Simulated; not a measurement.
# N2OC2H6, r2SCAN: a self-consistent calculation at fixed positions

Program: an electronic-structure code (development build), plane waves with its own PAW datasets. The system is an isolated atom, molecule or cluster in a periodic box.

## Input

Lengths are in Å, energies in eV and positions fractional. Keys for the starting density, mixing and convergence are left out.

```yaml
crystal:
  lattice:
    - [12.73239, 0.0, 0.0]
    - [0.0, 13.236592, 0.0]
    - [0.0, 0.0, 12.031042]
  atoms:
    - { symbol: "N", position: [0.590556372, 0.510458772, 0.487159491], spin: 0.2 }
    - { symbol: O, position: [0.539993565, 0.44319143, 0.418589248], spin: 0.2 }
    - { symbol: C, position: [0.6025992, 0.602574847, 0.458546808], spin: 0.2 }
    - { symbol: C, position: [0.435300279, 0.431611058, 0.45935663], spin: 0.2 }
    - { symbol: "N", position: [0.436113714, 0.366243051, 0.5574509], spin: 0.2 }
    - { symbol: H, position: [0.572077515, 0.629169765, 0.379292715] }
    - { symbol: H, position: [0.641114002, 0.653261146, 0.513881682] }
    - { symbol: H, position: [0.401227574, 0.505332686, 0.478587863] }
    - { symbol: H, position: [0.389674065, 0.396870841, 0.394677096] }
    - { symbol: H, position: [0.358885998, 0.346738854, 0.5702946] }
    - { symbol: H, position: [0.452657974, 0.416716567, 0.620707285] }
kpoints:
  mp_grid: { grid: [1, 1, 1], shift: [0.0, 0.0, 0.0] }
magnetization:
  spin_polarized: true
scf:
  occupations: { method: fermi_dirac }
hamiltonian:
  pseudopotentials: { kind: paw }
  xc: r2scan
basis:
  ecutwfc: 500
total_charge: 1
```

## Result

- Free energy: -1927.6164 eV per cell, -175.2379 eV per atom (its zero depends on the PAW datasets)
- Energy extrapolated to zero smearing: -1927.5632 eV per cell
- Valence electrons: 29
- k-points at the start of the run: 1
- Spin: collinear
- Total spin moment of the cell: about 1.0 μB

Electrons near each atom are the smooth valence density's integral over a sphere (radii in Å: N 1.02, O 0.95, C 1.06, H 0.66). The spheres may overlap, only waves up to 11 Å⁻¹ are summed, and the values aren't ionic charges. The spin moments are the program's own, from other spheres that don't overlap.

| Atom | Electrons | Spin moment, μB |
|---|---|---|
| N 1 | 5.42 | 0.19 |
| O 2 | 5.88 | 0.23 |
| C 3 | 4.74 | 0.00 |
| C 4 | 4.86 | 0.00 |
| N 5 | 5.39 | 0.07 |
| H 6 | 0.85 | 0.01 |
| H 7 | 0.88 | 0.00 |
| H 8 | 0.88 | 0.01 |
| H 9 | 0.90 | 0.00 |
| H 10 | 0.93 | 0.00 |
| H 11 | 0.93 | 0.00 |

Long-wave Fourier components of the smooth valence density, as its integral over the cell times exp(-iG·r), in electrons:

| h k l | d, Å | Re | Im |
|---|---|---|---|
| 0 1 0 | 13.237 | -23.9 | -5.10 |
| 1 0 0 | 12.732 | -24.8 | 2.00 |
| 0 0 1 | 12.031 | -26.2 | -3.65 |
| 1 1 0 | 9.176 | 15.9 | 2.76 |
| 1 -1 0 | 9.176 | 25.2 | -7.14 |
| 0 1 1 | 8.903 | 22.7 | 8.06 |
| 0 1 -1 | 8.903 | 20.5 | 0.72 |
| 1 0 1 | 8.745 | 24.3 | 1.28 |
| 1 0 -1 | 8.745 | 20.4 | -5.23 |
| 1 1 1 | 7.296 | -16.7 | -5.65 |
| 1 1 -1 | 7.296 | -12.0 | 1.29 |
| 1 -1 1 | 7.296 | -23.4 | 3.35 |
| 1 -1 -1 | 7.296 | -22.2 | 9.50 |
| 0 2 0 | 6.618 | 12.3 | 7.58 |

This state isn't known to be the ground state.
